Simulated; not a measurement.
# Rh4Sm4Cd2, r2SCAN: a self-consistent calculation at fixed positions

Program: an electronic-structure code (development build), plane waves with its own PAW datasets. The cell is a known structure type with other elements put in, then strained and with its atoms displaced. It was generated, and needn't be a real material.

## Input

Lengths are in Å, energies in eV and positions fractional. Keys for the starting density, mixing and convergence are left out.

```yaml
crystal:
  lattice:
    - [7.369744, 0.119739, 0.029748]
    - [0.119739, 7.59537, 0.127079]
    - [0.015051, 0.064296, 3.842672]
  atoms:
    - { symbol: Rh, position: [0.349729, 0.874196, 0.969645] }
    - { symbol: Rh, position: [0.126613, 0.375426, 0.052113] }
    - { symbol: Rh, position: [0.642242, 0.141731, 0.017914] }
    - { symbol: Rh, position: [0.875658, 0.617256, 0.013306] }
    - { symbol: Sm, position: [0.202307, 0.659822, 0.481476] }
    - { symbol: Sm, position: [0.321764, 0.182006, 0.59185] }
    - { symbol: Sm, position: [0.790457, 0.318501, 0.508434] }
    - { symbol: Sm, position: [0.675312, 0.804355, 0.452463] }
    - { symbol: Cd, position: [0.990336, 0.98293, 0.996061] }
    - { symbol: Cd, position: [0.492794, 0.487587, 0.016847] }
kpoints:
  mp_grid: { grid: [3, 3, 5], shift: [0.5, 0.0, 0.0] }
magnetization:
  spin_polarized: false
scf:
  occupations: { method: fermi_dirac, width: 0.0796 }
  lower_state_search: standard
hamiltonian:
  pseudopotentials: { kind: paw }
  xc: r2scan
basis:
  ecutwfc: 500
```

## Result

- Free energy: -75215.0505 eV per cell, -7521.5051 eV per atom (its zero depends on the PAW datasets)
- Energy extrapolated to zero smearing: -75214.8145 eV per cell
- Valence electrons: 172
- k-points at the start of the run: 23
- Spin: not polarised

Electrons near each atom are the smooth valence density's integral over a sphere (radii in Å: Rh 1.40, Sm 1.40, Cd 1.40). The spheres may overlap, only waves up to 11 Å⁻¹ are summed, and the values aren't ionic charges.

| Atom | Electrons |
|---|---|
| Rh 1 | 16.35 |
| Rh 2 | 16.38 |
| Rh 3 | 16.44 |
| Rh 4 | 16.37 |
| Sm 5 | 13.83 |
| Sm 6 | 13.84 |
| Sm 7 | 13.90 |
| Sm 8 | 13.79 |
| Cd 9 | 18.84 |
| Cd 10 | 18.93 |

Long-wave Fourier components of the smooth valence density, as its integral over the cell times exp(-iG·r), in electrons:

| h k l | d, Å | Re | Im |
|---|---|---|---|
| 0 1 0 | 7.589 | -4.83 | -1.51 |
| 1 0 0 | 7.367 | -1.77 | -0.30 |
| 1 1 0 | 5.372 | 3.41 | 4.80 |
| 1 -1 0 | 5.204 | -2.84 | -3.00 |
| 0 0 1 | 3.841 | 40.9 | -3.46 |
| 0 2 0 | 3.795 | 2.25 | 3.19 |
| 2 0 0 | 3.683 | -6.76 | 1.87 |
| 0 1 1 | 3.474 | 5.92 | 6.73 |
| 1 2 0 | 3.418 | 13.6 | -3.34 |
| 1 0 1 | 3.416 | 11.1 | -4.06 |
| 1 0 -1 | 3.396 | -1.93 | 2.38 |
| 0 1 -1 | 3.382 | -2.33 | -8.79 |
| 2 1 0 | 3.356 | -10.9 | 3.21 |
| 1 -2 0 | 3.331 | -2.21 | -4.70 |

This state isn't known to be the ground state.
